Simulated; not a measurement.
# F6Cs2Os, PBE: a self-consistent calculation at fixed positions

Program: an electronic-structure code (development build), plane waves with its own PAW datasets. The cell is a known structure type with other elements put in, at an estimated volume. It was generated, and needn't be a real material.

## Input

Lengths are in Å, energies in eV and positions fractional. Keys for the starting density, mixing and convergence are left out.

```yaml
crystal:
  lattice:
    - [5.900516, 0.0, 0.0]
    - [-2.950258, 5.109999, 0.0]
    - [0.0, 0.0, 4.74035]
  atoms:
    - { symbol: F, position: [0.1626, 0.8374, 0.226] }
    - { symbol: F, position: [0.1626, 0.3252, 0.226] }
    - { symbol: F, position: [0.6748, 0.8374, 0.226] }
    - { symbol: F, position: [0.8374, 0.1626, 0.774] }
    - { symbol: F, position: [0.3252, 0.1626, 0.774] }
    - { symbol: F, position: [0.8374, 0.6748, 0.774] }
    - { symbol: Cs, position: [0.3333, 0.6667, 0.7088] }
    - { symbol: Cs, position: [0.6667, 0.3333, 0.2912] }
    - { symbol: Os, position: [0.0, 0.0, 0.0] }
kpoints:
  mp_grid: { grid: [4, 4, 4], shift: [0.0, 0.0, 0.5] }
magnetization:
  spin_polarized: false
scf:
  occupations: { method: methfessel_paxton, width: 0.0787 }
  lower_state_search: "off"
hamiltonian:
  pseudopotentials: { kind: paw }
  xc: pbe
basis:
  ecutwfc: 420
```

## Result

- Free energy: -27578.6905 eV per cell, -3064.2989 eV per atom (its zero depends on the PAW datasets)
- Energy extrapolated to zero smearing: -27578.6858 eV per cell
- Valence electrons: 76
- k-points at the start of the run: 20
- Spin: not polarised

Electrons near each atom are the smooth valence density's integral over a sphere (radii in Å: F 0.96, Cs 1.40, Os 1.40). The spheres may overlap, only waves up to 11 Å⁻¹ are summed, and the values aren't ionic charges.

| Atom | Electrons |
|---|---|
| F 1 | 6.71 |
| F 2 | 6.71 |
| F 3 | 6.71 |
| F 4 | 6.71 |
| F 5 | 6.71 |
| F 6 | 6.71 |
| Cs 7 | 6.75 |
| Cs 8 | 6.75 |
| Os 9 | 15.18 |

Long-wave Fourier components of the smooth valence density, as its integral over the cell times exp(-iG·r), in electrons:

| h k l | d, Å | Re | Im |
|---|---|---|---|
| 0 1 0 | 5.110 | 14.3 | 0.00 |
| 1 0 0 | 5.110 | 14.3 | 0.00 |
| 1 -1 0 | 5.110 | 14.3 | 0.00 |
| 0 0 1 | 4.740 | 15.1 | 0.00 |
| 0 1 1 | 3.475 | 14.9 | 0.00 |
| 0 1 -1 | 3.475 | 9.20 | 0.00 |
| 1 0 1 | 3.475 | 9.20 | 0.00 |
| 1 0 -1 | 3.475 | 14.9 | 0.00 |
| 1 -1 1 | 3.475 | 14.9 | 0.00 |
| 1 -1 -1 | 3.475 | 9.20 | 0.00 |
| 1 1 0 | 2.950 | 3.76 | 0.00 |
| 1 -2 0 | 2.950 | 3.76 | 0.00 |
| 2 -1 0 | 2.950 | 3.76 | 0.00 |
| 0 2 0 | 2.555 | -9.34 | 0.00 |

This state isn't known to be the ground state.
